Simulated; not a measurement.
# Ho2N2, PBE: a self-consistent calculation at fixed positions

Program: an electronic-structure code (development build), plane waves with its own PAW datasets. The cell is a known structure type with other elements put in, at an estimated volume. It was generated, and needn't be a real material.

## Input

Lengths are in Å, energies in eV and positions fractional. Keys for the starting density, mixing and convergence are left out.

```yaml
crystal:
  lattice:
    - [4.88503194, 2.44251597, 2.44251597]
    - [2.44251597, 4.88503194, 2.44251597]
    - [2.44251597, 2.44251597, 4.88503194]
  atoms:
    - { symbol: Ho, position: [0.0, 0.0, 0.0], spin: 4.0 }
    - { symbol: Ho, position: [0.5, 0.5, 0.5], spin: -4.0 }
    - { symbol: "N", position: [0.25, 0.25, 0.25] }
    - { symbol: "N", position: [0.75, 0.75, 0.75] }
kpoints:
  mp_grid: { grid: [6, 6, 6], shift: [0.0, 0.0, 0.0] }
magnetization:
  spin_polarized: true
scf:
  occupations: { method: gaussian, width: 0.0174 }
hamiltonian:
  pseudopotentials: { kind: paw }
  xc: pbe
basis:
  ecutwfc: 420
```

## Result

- Free energy: -23412.5901 eV per cell, -5853.1475 eV per atom (its zero depends on the PAW datasets)
- Energy extrapolated to zero smearing: -23412.5901 eV per cell
- Valence electrons: 52
- k-points at the start of the run: 32
- Spin: collinear
- Total spin moment of the cell: about 0.0 μB

Electrons near each atom are the smooth valence density's integral over a sphere (radii in Å: Ho 1.40, N 1.02). The spheres may overlap, only waves up to 11 Å⁻¹ are summed, and the values aren't ionic charges. The spin moments are the program's own, from other spheres that don't overlap.

| Atom | Electrons | Spin moment, μB |
|---|---|---|
| Ho 1 | 18.97 | 3.83 |
| Ho 2 | 18.97 | -3.83 |
| N 3 | 4.81 | 0.00 |
| N 4 | 4.81 | 0.00 |

Long-wave Fourier components of the smooth valence density, as its integral over the cell times exp(-iG·r), in electrons:

| h k l | d, Å | Re | Im |
|---|---|---|---|
| 0 1 1 | 2.820 | 19.1 | 0.00 |
| 1 0 1 | 2.820 | 19.1 | 0.00 |
| 1 1 0 | 2.820 | 19.1 | 0.00 |
| 2 2 2 | 2.820 | 19.1 | 0.00 |
| 1 1 2 | 2.442 | 28.6 | 0.00 |
| 1 2 1 | 2.442 | 28.6 | 0.00 |
| 2 1 1 | 2.442 | 28.6 | 0.00 |
| 3 2 3 | 1.727 | 18.0 | 0.00 |
| 0 1 -1 | 1.727 | 18.0 | 0.00 |
| 1 0 -1 | 1.727 | 18.0 | 0.00 |
| 1 -1 0 | 1.727 | 18.0 | 0.00 |
| 2 3 3 | 1.727 | 18.0 | 0.00 |
| 3 3 2 | 1.727 | 18.0 | 0.00 |
| 3 3 4 | 1.473 | 9.63 | 0.00 |

This state isn't known to be the ground state. An open f shell has many self-consistent states, and a run often ends in a higher one.
